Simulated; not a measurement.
# Ir3Si4V2, r2SCAN +U: a self-consistent calculation at fixed positions

Program: an electronic-structure code (development build), plane waves with its own PAW datasets. The cell is a crystal's, with a point defect. It was generated, and needn't be a real material.

## Input

Lengths are in Å, energies in eV and positions fractional. Keys for the starting density, mixing and convergence are left out.

```yaml
crystal:
  lattice:
    - [-1.832486, 2.098171, 4.469066]
    - [3.892503, -0.003979, 0.099611]
    - [1.824528, 5.703396, -4.218153]
  atoms:
    - { symbol: Ir, position: [0.138315, 0.211538, 0.640625] }
    - { symbol: Ir, position: [0.405713, 0.837441, 0.876434] }
    - { symbol: Ir, position: [0.871648, 0.783936, 0.372933] }
    - { symbol: Si, position: [0.061749, 0.363466, 0.329219] }
    - { symbol: Si, position: [0.515545, 0.38162, 0.76514] }
    - { symbol: Si, position: [0.468312, 0.659893, 0.160033] }
    - { symbol: Si, position: [0.899253, 0.563805, 0.699991] }
    - { symbol: V, position: [0.963002, 0.030912, 0.994766] }
    - { symbol: V, position: [0.55529, 0.049274, 0.548655] }
kpoints:
  mp_grid: { grid: [4, 5, 3], shift: [0.0, 0.5, 0.5] }
magnetization:
  spin_polarized: false
scf:
  occupations: { method: fermi_dirac }
  lower_state_search: "off"
hamiltonian:
  pseudopotentials: { kind: paw }
  xc: r2scan
  hubbard:
    projectors: all-electron-ortho-atomic
    sites:
      - { species: Ir, l: d, u: 4.63, j: 0.96 }
      - { species: V, l: d, u: 4.9, j: 0.98 }
basis:
  ecutwfc: 500
```

## Result

- Free energy: -44217.0684 eV per cell, -4913.0076 eV per atom (its zero depends on the PAW datasets)
- Energy extrapolated to zero smearing: -44216.9996 eV per cell
- Valence electrons: 93
- k-points at the start of the run: 31
- Spin: not polarised

Electrons near each atom are the smooth valence density's integral over a sphere (radii in Å: Ir 1.40, Si 1.40, V 1.40). The spheres may overlap, only waves up to 11 Å⁻¹ are summed, and the values aren't ionic charges.

| Atom | Electrons |
|---|---|
| Ir 1 | 17.21 |
| Ir 2 | 17.11 |
| Ir 3 | 16.79 |
| Si 4 | 4.41 |
| Si 5 | 6.08 |
| Si 6 | 4.31 |
| Si 7 | 4.46 |
| V 8 | 11.80 |
| V 9 | 12.17 |

Eigenvalues of the Hubbard occupation matrices (for one spin):

- Ir 1 5d: 0.80 0.81 0.86 0.86 0.88
- Ir 2 5d: 0.81 0.82 0.85 0.86 0.88
- Ir 3 5d: 0.81 0.82 0.84 0.85 0.89
- V 8 3d: 0.07 0.08 0.12 0.74 0.81
- V 9 3d: 0.08 0.12 0.22 0.71 0.76

Long-wave Fourier components of the smooth valence density, as its integral over the cell times exp(-iG·r), in electrons:

| h k l | d, Å | Re | Im |
|---|---|---|---|
| 0 0 1 | 6.970 | -9.44 | 16.3 |
| 1 0 0 | 4.871 | 6.66 | -1.79 |
| 1 0 -1 | 4.445 | -19.5 | 4.07 |
| 1 0 1 | 3.655 | 12.5 | -15.8 |
| 0 1 0 | 3.632 | 24.8 | 5.07 |
| 1 -1 -1 | 3.497 | 3.83 | 16.9 |
| 0 0 2 | 3.485 | 9.90 | 6.27 |
| 0 1 1 | 3.458 | 13.3 | 14.6 |
| 1 -1 0 | 3.409 | 8.98 | 8.23 |
| 1 0 -2 | 3.158 | 7.74 | 6.80 |
| 0 1 -1 | 3.027 | -8.34 | 1.12 |
| 1 -1 -2 | 2.903 | -6.50 | 7.72 |
| 1 -1 1 | 2.758 | -8.65 | -0.48 |
| 0 1 2 | 2.745 | -10.6 | -0.22 |

A later search on this cell and these settings reached a state 24 meV per atom lower, so the state above isn't the ground state.
